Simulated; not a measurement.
# CrKP2S7, r2SCAN: a self-consistent calculation at fixed positions

Program: an electronic-structure code (development build), plane waves with its own PAW datasets. The cell matches entry 1526724 of the Crystallography Open Database, at 1.044 times its volume per atom.

## Input

Lengths are in Å, energies in eV and positions fractional. Keys for the starting density, mixing and convergence are left out.

```yaml
crystal:
  lattice:
    - [4.31951226, 4.86243172, 0.0]
    - [4.31951226, -4.86243172, 0.0]
    - [0.88823287, 0.0, -6.33537597]
  atoms:
    - { symbol: Cr, position: [0.5, 0.5, 0.0] }
    - { symbol: K, position: [0.0962, 0.9038, 0.5] }
    - { symbol: P, position: [0.0484, 0.3548, 0.9204] }
    - { symbol: P, position: [0.6452, 0.9516, 0.0796] }
    - { symbol: S, position: [0.8191, 0.4725, 0.769] }
    - { symbol: S, position: [0.5275, 0.1809, 0.231] }
    - { symbol: S, position: [0.5124, 0.8556, 0.8219] }
    - { symbol: S, position: [0.1444, 0.4876, 0.1781] }
    - { symbol: S, position: [0.3128, 0.3676, 0.7164] }
    - { symbol: S, position: [0.6324, 0.6872, 0.2836] }
    - { symbol: S, position: [0.9772, 0.0228, 0.0] }
kpoints:
  mp_grid: { grid: [3, 3, 3], shift: [0.5, 0.5, 0.0] }
magnetization:
  spin_polarized: false
scf:
  occupations: { method: fermi_dirac, width: 0.0129 }
  lower_state_search: "off"
hamiltonian:
  pseudopotentials: { kind: paw }
  xc: r2scan
basis:
  ecutwfc: 500
```

## Result

- Free energy: -12789.6220 eV per cell, -1162.6929 eV per atom (its zero depends on the PAW datasets)
- Energy extrapolated to zero smearing: -12789.6190 eV per cell
- Valence electrons: 75
- k-points at the start of the run: 10
- Spin: not polarised

Electrons near each atom are the smooth valence density's integral over a sphere (radii in Å: Cr 1.40, K 1.40, P 1.39, S 1.32). The spheres may overlap, only waves up to 11 Å⁻¹ are summed, and the values aren't ionic charges.

| Atom | Electrons |
|---|---|
| Cr 1 | 13.25 |
| K 2 | 7.79 |
| P 3 | 5.47 |
| P 4 | 5.47 |
| S 5 | 5.45 |
| S 6 | 5.45 |
| S 7 | 5.43 |
| S 8 | 5.43 |
| S 9 | 5.44 |
| S 10 | 5.44 |
| S 11 | 5.47 |

Long-wave Fourier components of the smooth valence density, as its integral over the cell times exp(-iG·r), in electrons:

| h k l | d, Å | Re | Im |
|---|---|---|---|
| 0 1 0 | 6.423 | -10.1 | 0.77 |
| 1 0 0 | 6.423 | -10.1 | -0.77 |
| 0 0 1 | 6.335 | 20.1 | 0.00 |
| 1 -1 0 | 4.862 | 14.4 | 3.87 |
| 0 1 1 | 4.766 | -9.92 | -8.46 |
| 1 0 1 | 4.766 | -9.92 | 8.46 |
| 0 1 -1 | 4.292 | -13.7 | -1.73 |
| 1 0 -1 | 4.292 | -13.7 | 1.73 |
| 1 1 0 | 4.278 | 5.88 | 0.00 |
| 1 -1 1 | 3.857 | 6.87 | 12.1 |
| 1 -1 -1 | 3.857 | 6.87 | 12.1 |
| 1 1 1 | 3.798 | 9.51 | 0.00 |
| 1 1 -1 | 3.337 | -2.22 | 0.00 |
| 0 2 0 | 3.212 | 16.1 | 9.81 |

This state isn't known to be the ground state.
